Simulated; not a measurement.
# Nd4Dy2, PBE: a self-consistent calculation at fixed positions

Program: an electronic-structure code (development build), plane waves with its own PAW datasets. The cell is a known structure type with other elements put in, at an estimated volume. It was generated, and needn't be a real material.

## Input

Lengths are in Å, energies in eV and positions fractional. Keys for the starting density, mixing and convergence are left out.

```yaml
crystal:
  lattice:
    - [0.0, 4.42408852, 4.42408852]
    - [4.42408852, 0.0, 4.42408852]
    - [4.42408852, 4.42408852, 0.0]
  atoms:
    - { symbol: Nd, position: [0.625, 0.625, 0.625], spin: 3.0 }
    - { symbol: Nd, position: [0.125, 0.625, 0.625], spin: 3.0 }
    - { symbol: Nd, position: [0.625, 0.625, 0.125], spin: 3.0 }
    - { symbol: Nd, position: [0.625, 0.125, 0.625], spin: 3.0 }
    - { symbol: Dy, position: [0.0, 0.0, 0.0], spin: 5.0 }
    - { symbol: Dy, position: [0.25, 0.25, 0.25], spin: 5.0 }
kpoints:
  mp_grid: { grid: [4, 4, 4], shift: [0.0, 0.0, 0.0] }
magnetization:
  spin_polarized: true
scf:
  occupations: { method: gaussian, width: 0.2326 }
hamiltonian:
  pseudopotentials: { kind: paw }
  xc: pbe
basis:
  ecutwfc: 420
```

## Result

- Free energy: -50533.2864 eV per cell, -8422.2144 eV per atom (its zero depends on the PAW datasets)
- Energy extrapolated to zero smearing: -50532.9076 eV per cell
- Valence electrons: 96
- k-points at the start of the run: 36 (the crystal's symmetry wasn't imposed)
- Spin: collinear
- Total spin moment of the cell: about 25.9 μB

Electrons near each atom are the smooth valence density's integral over a sphere (radii in Å: Nd 1.40, Dy 1.40). The spheres may overlap, only waves up to 11 Å⁻¹ are summed, and the values aren't ionic charges. The spin moments are the program's own, from other spheres that don't overlap.

| Atom | Electrons | Spin moment, μB |
|---|---|---|
| Nd 1 | 11.87 | 3.55 |
| Nd 2 | 11.87 | 3.55 |
| Nd 3 | 11.87 | 3.55 |
| Nd 4 | 11.87 | 3.55 |
| Dy 5 | 17.78 | 4.85 |
| Dy 6 | 17.78 | 4.85 |

Long-wave Fourier components of the smooth valence density, as its integral over the cell times exp(-iG·r), in electrons:

| h k l | d, Å | Re | Im |
|---|---|---|---|
| 0 0 1 | 5.109 | 1.67 | -1.67 |
| 0 1 0 | 5.109 | 1.67 | -1.67 |
| 1 0 0 | 5.109 | 1.67 | -1.67 |
| 1 1 1 | 5.109 | 1.67 | 1.67 |
| 1 2 1 | 3.128 | 26.0 | 0.00 |
| 2 1 1 | 3.128 | 26.0 | 0.00 |
| 0 1 -1 | 3.128 | 26.0 | 0.00 |
| 1 0 -1 | 3.128 | 26.0 | 0.00 |
| 1 1 2 | 3.128 | 26.0 | 0.00 |
| 1 -1 0 | 3.128 | 26.0 | 0.00 |
| 0 1 2 | 2.668 | 19.3 | 19.3 |
| 0 2 1 | 2.668 | 19.3 | 19.3 |
| 1 0 2 | 2.668 | 19.3 | 19.3 |
| 1 2 0 | 2.668 | 19.3 | 19.3 |

A later search on this cell and these settings reached a state 6.3 meV per atom lower, so the state above isn't the ground state. An open f shell has many self-consistent states, and a run often ends in a higher one.
